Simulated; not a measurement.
# Br4Zn8N4, a composed functional: a self-consistent calculation at fixed positions

Program: an electronic-structure code (development build), plane waves with its own PAW datasets. The cell matches entry 4003882 of the Crystallography Open Database, at 1.040 times its volume per atom.

## Input

Lengths are in Å, energies in eV and positions fractional. Keys for the starting density, mixing and convergence are left out.

```yaml
crystal:
  lattice:
    - [6.303974, 0.0, 0.0]
    - [0.0, 7.750787, 0.0]
    - [0.0, 0.0, 6.174287]
  atoms:
    - { symbol: Br, position: [0.41911, 0.37961, 0.37573] }
    - { symbol: Br, position: [0.58089, 0.62039, 0.87573] }
    - { symbol: Br, position: [0.08089, 0.87961, 0.87573] }
    - { symbol: Br, position: [0.91911, 0.12039, 0.37573] }
    - { symbol: Zn, position: [0.63142, 0.68223, 0.344] }
    - { symbol: Zn, position: [0.36858, 0.31777, 0.844] }
    - { symbol: Zn, position: [0.86858, 0.18223, 0.844] }
    - { symbol: Zn, position: [0.13142, 0.81777, 0.344] }
    - { symbol: Zn, position: [0.482, 0.96882, 0.6555] }
    - { symbol: Zn, position: [0.518, 0.03118, 0.1555] }
    - { symbol: Zn, position: [0.018, 0.46882, 0.1555] }
    - { symbol: Zn, position: [0.982, 0.53118, 0.6555] }
    - { symbol: "N", position: [0.432, 0.8735, 0.3745] }
    - { symbol: "N", position: [0.568, 0.1265, 0.8745] }
    - { symbol: "N", position: [0.068, 0.3735, 0.8745] }
    - { symbol: "N", position: [0.932, 0.6265, 0.3745] }
kpoints:
  mp_grid: { grid: [3, 3, 3], shift: [0.5, 0.0, 0.0] }
magnetization:
  spin_polarized: false
scf:
  occupations: { method: fermi_dirac, width: 0.0365 }
  lower_state_search: "off"
hamiltonian:
  pseudopotentials: { kind: paw }
  xc: { exchange: rpw86, correlation: lyp }
basis:
  ecutwfc: 420
```

## Result

- Free energy: -39623.9855 eV per cell, -2476.4991 eV per atom (its zero depends on the PAW datasets)
- Energy extrapolated to zero smearing: -39623.9855 eV per cell
- Valence electrons: 144
- k-points at the start of the run: 8
- Spin: not polarised

Electrons near each atom are the smooth valence density's integral over a sphere (radii in Å: Br 1.40, Zn 1.40, N 1.02). The spheres may overlap, only waves up to 11 Å⁻¹ are summed, and the values aren't ionic charges.

| Atom | Electrons |
|---|---|
| Br 1 | 6.08 |
| Br 2 | 6.08 |
| Br 3 | 6.08 |
| Br 4 | 6.08 |
| Zn 5 | 11.48 |
| Zn 6 | 11.48 |
| Zn 7 | 11.48 |
| Zn 8 | 11.48 |
| Zn 9 | 11.62 |
| Zn 10 | 11.62 |
| Zn 11 | 11.62 |
| Zn 12 | 11.62 |
| N 13 | 4.94 |
| N 14 | 4.94 |
| N 15 | 4.94 |
| N 16 | 4.94 |

Long-wave Fourier components of the smooth valence density, as its integral over the cell times exp(-iG·r), in electrons:

| h k l | d, Å | Re | Im |
|---|---|---|---|
| 1 1 0 | 4.891 | -26.7 | 0.00 |
| 1 -1 0 | 4.891 | -26.7 | 0.00 |
| 0 1 1 | 4.829 | 23.4 | -24.1 |
| 0 1 -1 | 4.829 | -23.4 | -24.1 |
| 0 2 0 | 3.875 | 10.6 | 0.00 |
| 1 1 1 | 3.834 | -5.30 | 7.86 |
| 1 1 -1 | 3.834 | 5.30 | 7.86 |
| 1 -1 1 | 3.834 | -5.30 | 7.86 |
| 1 -1 -1 | 3.834 | 5.30 | 7.86 |
| 1 2 0 | 3.301 | 33.9 | 0.00 |
| 1 -2 0 | 3.301 | -33.9 | 0.00 |
| 2 0 0 | 3.152 | 47.0 | 0.00 |
| 0 0 2 | 3.087 | -25.6 | 26.7 |
| 2 1 0 | 2.920 | 27.5 | 0.00 |

This state isn't known to be the ground state.
